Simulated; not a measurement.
# FeO3Ba, HSE06: a self-consistent calculation at fixed positions

Program: an electronic-structure code (development build), plane waves with its own PAW datasets. The cell matches entry 4124844 of the Crystallography Open Database, at 1.024 times its volume per atom.

## Input

Lengths are in Å, energies in eV and positions fractional. Keys for the starting density, mixing and convergence are left out.

```yaml
crystal:
  lattice:
    - [4.05150131, 0.0, 0.0]
    - [0.0, 4.05150131, 0.0]
    - [0.0, 0.0, 4.05150131]
  atoms:
    - { symbol: Fe, position: [0.5, 0.5, 0.5], spin: 4.0 }
    - { symbol: O, position: [0.5, 0.5, 0.0] }
    - { symbol: O, position: [0.0, 0.5, 0.5] }
    - { symbol: O, position: [0.5, 0.0, 0.5] }
    - { symbol: Ba, position: [0.0, 0.0, 0.0] }
kpoints:
  mp_grid: { grid: [3, 3, 3], shift: [0, 0, 0] }
magnetization:
  spin_polarized: true
scf:
  occupations: { method: fermi_dirac }
hamiltonian:
  pseudopotentials: { kind: paw }
  xc: hse06
basis:
  ecutwfc: 420
```

## Result

The hybrid ran on the mesh above. Its free energy and density were then corrected to a 5×5×5 mesh, by adding the change that a PBE run showed between the two meshes.

- Free energy: -12137.1224 eV per cell, -2427.4245 eV per atom (its zero depends on the PAW datasets)
- Valence electrons: 44
- k-points at the start of the run: 4
- Spin: collinear
- Total spin moment of the cell: about 4.1 μB

Electrons near each atom are the smooth valence density's integral over a sphere (radii in Å: Fe 1.40, O 0.95, Ba 1.40). The spheres may overlap, only waves up to 11 Å⁻¹ are summed, and the values aren't ionic charges. The spin moments are the program's own, from other spheres that don't overlap.

| Atom | Electrons | Spin moment, μB |
|---|---|---|
| Fe 1 | 15.63 | 3.74 |
| O 2 | 5.64 | 0.00 |
| O 3 | 5.64 | 0.00 |
| O 4 | 5.64 | 0.00 |
| Ba 5 | 7.41 | 0.01 |

Long-wave Fourier components of the smooth valence density, as its integral over the cell times exp(-iG·r), in electrons:

| h k l | d, Å | Re | Im |
|---|---|---|---|
| 0 0 1 | 4.051 | -12.5 | 0.00 |
| 0 1 0 | 4.051 | -12.5 | 0.00 |
| 1 0 0 | 4.051 | -12.5 | 0.00 |
| 0 1 1 | 2.865 | 9.51 | 0.00 |
| 0 1 -1 | 2.865 | 9.51 | 0.00 |
| 1 0 1 | 2.865 | 9.51 | 0.00 |
| 1 0 -1 | 2.865 | 9.51 | 0.00 |
| 1 1 0 | 2.865 | 9.51 | 0.00 |
| 1 -1 0 | 2.865 | 9.51 | 0.00 |
| 1 1 1 | 2.339 | 3.39 | 0.00 |
| 1 1 -1 | 2.339 | 3.39 | 0.00 |
| 1 -1 1 | 2.339 | 3.39 | 0.00 |
| 1 -1 -1 | 2.339 | 3.39 | 0.00 |
| 0 0 2 | 2.026 | 18.6 | 0.00 |

This state isn't known to be the ground state. A hybrid can settle in a wrong state on a partly filled d or f shell, so these values are doubtful.
